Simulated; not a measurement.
# Sn3Ag4La2Ga, r2SCAN: a self-consistent calculation at fixed positions

Program: an electronic-structure code (development build), plane waves with its own PAW datasets. The cell is a crystal's, with a point defect. It was generated, and needn't be a real material.

## Input

Lengths are in Å, energies in eV and positions fractional. Keys for the starting density, mixing and convergence are left out.

```yaml
crystal:
  lattice:
    - [4.410917, -0.001734, 0.080676]
    - [-0.001734, 4.61755, 0.085902]
    - [0.189925, 0.202228, 10.729376]
  atoms:
    - { symbol: Sn, position: [0.011433, 0.536076, 0.87657] }
    - { symbol: Sn, position: [0.502906, 0.983592, 0.10353] }
    - { symbol: Ag, position: [0.985896, 0.503717, 0.632706] }
    - { symbol: Ag, position: [0.476127, 0.001913, 0.402843] }
    - { symbol: La, position: [0.945927, 0.476945, 0.238844] }
    - { symbol: La, position: [0.454082, 0.928708, 0.739939] }
    - { symbol: Ga, position: [0.951045, 0.006486, 0.467246] }
    - { symbol: Sn, position: [0.563452, 0.459726, 0.497909] }
    - { symbol: Ag, position: [0.92385, 0.950957, 0.998467] }
    - { symbol: Ag, position: [0.463681, 0.489906, 0.998255] }
kpoints:
  mp_grid: { grid: [4, 4, 2], shift: [0.5, 0.5, 0.5] }
magnetization:
  spin_polarized: false
scf:
  occupations: { method: fermi_dirac, width: 0.0148 }
  lower_state_search: "off"
hamiltonian:
  pseudopotentials: { kind: paw }
  xc: r2scan
basis:
  ecutwfc: 500
```

## Result

- Free energy: -64850.0461 eV per cell, -6485.0046 eV per atom (its zero depends on the PAW datasets)
- Energy extrapolated to zero smearing: -64850.0438 eV per cell
- Valence electrons: 153
- k-points at the start of the run: 16
- Spin: not polarised

Electrons near each atom are the smooth valence density's integral over a sphere (radii in Å: Sn 1.40, Ag 1.40, La 1.40, Ga 1.40). The spheres may overlap, only waves up to 11 Å⁻¹ are summed, and the values aren't ionic charges.

| Atom | Electrons |
|---|---|
| Sn 1 | 12.70 |
| Sn 2 | 12.84 |
| Ag 3 | 18.35 |
| Ag 4 | 18.55 |
| La 5 | 8.17 |
| La 6 | 8.20 |
| Ga 7 | 12.40 |
| Sn 8 | 12.65 |
| Ag 9 | 18.71 |
| Ag 10 | 18.49 |

Long-wave Fourier components of the smooth valence density, as its integral over the cell times exp(-iG·r), in electrons:

| h k l | d, Å | Re | Im |
|---|---|---|---|
| 0 0 1 | 10.719 | 3.88 | 1.97 |
| 0 0 2 | 5.359 | 47.1 | 2.96 |
| 0 1 0 | 4.615 | -0.68 | 6.37 |
| 1 0 0 | 4.409 | -0.85 | 9.82 |
| 0 1 1 | 4.298 | -8.33 | -14.9 |
| 0 1 -1 | 4.182 | 2.01 | 32.6 |
| 1 0 1 | 4.130 | 3.13 | 16.9 |
| 1 0 -1 | 4.027 | -2.44 | -22.2 |
| 0 0 3 | 3.573 | 15.6 | -12.4 |
| 0 1 2 | 3.564 | 7.98 | 12.3 |
| 1 0 2 | 3.466 | -6.65 | 3.22 |
| 0 1 -2 | 3.434 | 8.52 | -13.4 |
| 1 0 -2 | 3.346 | -11.7 | 13.5 |
| 1 -1 0 | 3.191 | -9.85 | -1.65 |

This state isn't known to be the ground state.
